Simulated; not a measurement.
# Ge2S8Sr2Li4, PBE: a self-consistent calculation at fixed positions

Program: an electronic-structure code (development build), plane waves with its own PAW datasets. The cell is a slab in vacuum. It was generated, and needn't be a real material.

## Input

Lengths are in Å, energies in eV and positions fractional. Keys for the starting density, mixing and convergence are left out.

```yaml
crystal:
  lattice:
    - [6.198391, 0.0, 0.0]
    - [2.580584, -5.595767, 0.0]
    - [0.0, 0.0, 25.89018998]
  atoms:
    - { symbol: Ge, position: [0.847045, 0.856514, 0.47258153] }
    - { symbol: Ge, position: [0.239743, 0.270692, 0.66182592] }
    - { symbol: S, position: [0.610999, 0.235559, 0.35195238] }
    - { symbol: S, position: [0.018006, 0.658259, 0.54289393] }
    - { symbol: S, position: [0.053077, 0.673966, 0.40529379] }
    - { symbol: S, position: [0.464908, 0.080491, 0.5977638] }
    - { symbol: S, position: [0.469627, 0.890725, 0.4671217] }
    - { symbol: S, position: [0.880713, 0.310909, 0.65495324] }
    - { symbol: S, position: [0.816203, 0.240696, 0.48018484] }
    - { symbol: S, position: [0.2222, 0.658964, 0.67169032] }
    - { symbol: Sr, position: [0.157074, 0.141872, 0.37493637] }
    - { symbol: Sr, position: [0.53775, 0.57332, 0.56911632] }
    - { symbol: Li, position: [0.790884, 0.808916, 0.32830968] }
    - { symbol: Li, position: [0.195068, 0.216499, 0.5190469] }
    - { symbol: Li, position: [0.487197, 0.503754, 0.42746785] }
    - { symbol: Li, position: [0.887266, 0.929555, 0.61746033] }
kpoints:
  mp_grid: { grid: [3, 3, 1], shift: [0.5, 0.0, 0.0] }
magnetization:
  spin_polarized: false
scf:
  occupations: { method: fermi_dirac }
  lower_state_search: "off"
hamiltonian:
  pseudopotentials: { kind: paw }
  xc: pbe
efield:
  axis: 3
  dipole_correction: true
basis:
  ecutwfc: 420
```

## Result

- Free energy: -23729.1514 eV per cell, -1483.0720 eV per atom (its zero depends on the PAW datasets)
- Energy extrapolated to zero smearing: -23729.1395 eV per cell
- Valence electrons: 108
- k-points at the start of the run: 5
- Spin: not polarised

Electrons near each atom are the smooth valence density's integral over a sphere (radii in Å: Ge 1.40, S 1.32, Sr 1.40, Li 1.40). The spheres may overlap, only waves up to 11 Å⁻¹ are summed, and the values aren't ionic charges.

| Atom | Electrons |
|---|---|
| Ge 1 | 13.33 |
| Ge 2 | 13.09 |
| S 3 | 5.21 |
| S 4 | 5.39 |
| S 5 | 5.42 |
| S 6 | 5.40 |
| S 7 | 5.37 |
| S 8 | 5.33 |
| S 9 | 5.34 |
| S 10 | 5.16 |
| Sr 11 | 7.94 |
| Sr 12 | 7.97 |
| Li 13 | 2.50 |
| Li 14 | 2.74 |
| Li 15 | 2.78 |
| Li 16 | 2.79 |

Long-wave Fourier components of the smooth valence density, as its integral over the cell times exp(-iG·r), in electrons:

| h k l | d, Å | Re | Im |
|---|---|---|---|
| 0 0 1 | 25.890 | -83.0 | 10.2 |
| 0 0 2 | 12.945 | 29.0 | -8.06 |
| 0 0 3 | 8.630 | 12.0 | -5.05 |
| 0 0 4 | 6.473 | -16.5 | 16.0 |
| 1 0 0 | 5.629 | 7.79 | -2.99 |
| 0 1 0 | 5.596 | 4.35 | -5.31 |
| 1 0 1 | 5.500 | 6.39 | -3.76 |
| 1 0 -1 | 5.500 | -18.0 | -1.89 |
| 0 1 1 | 5.470 | 1.26 | -10.5 |
| 0 1 -1 | 5.470 | -11.6 | 7.29 |
| 1 1 0 | 5.205 | -10.2 | 11.0 |
| 0 0 5 | 5.178 | -3.87 | -15.0 |
| 1 0 2 | 5.162 | -9.78 | 19.3 |
| 1 0 -2 | 5.162 | 13.6 | 9.85 |

This state isn't known to be the ground state.
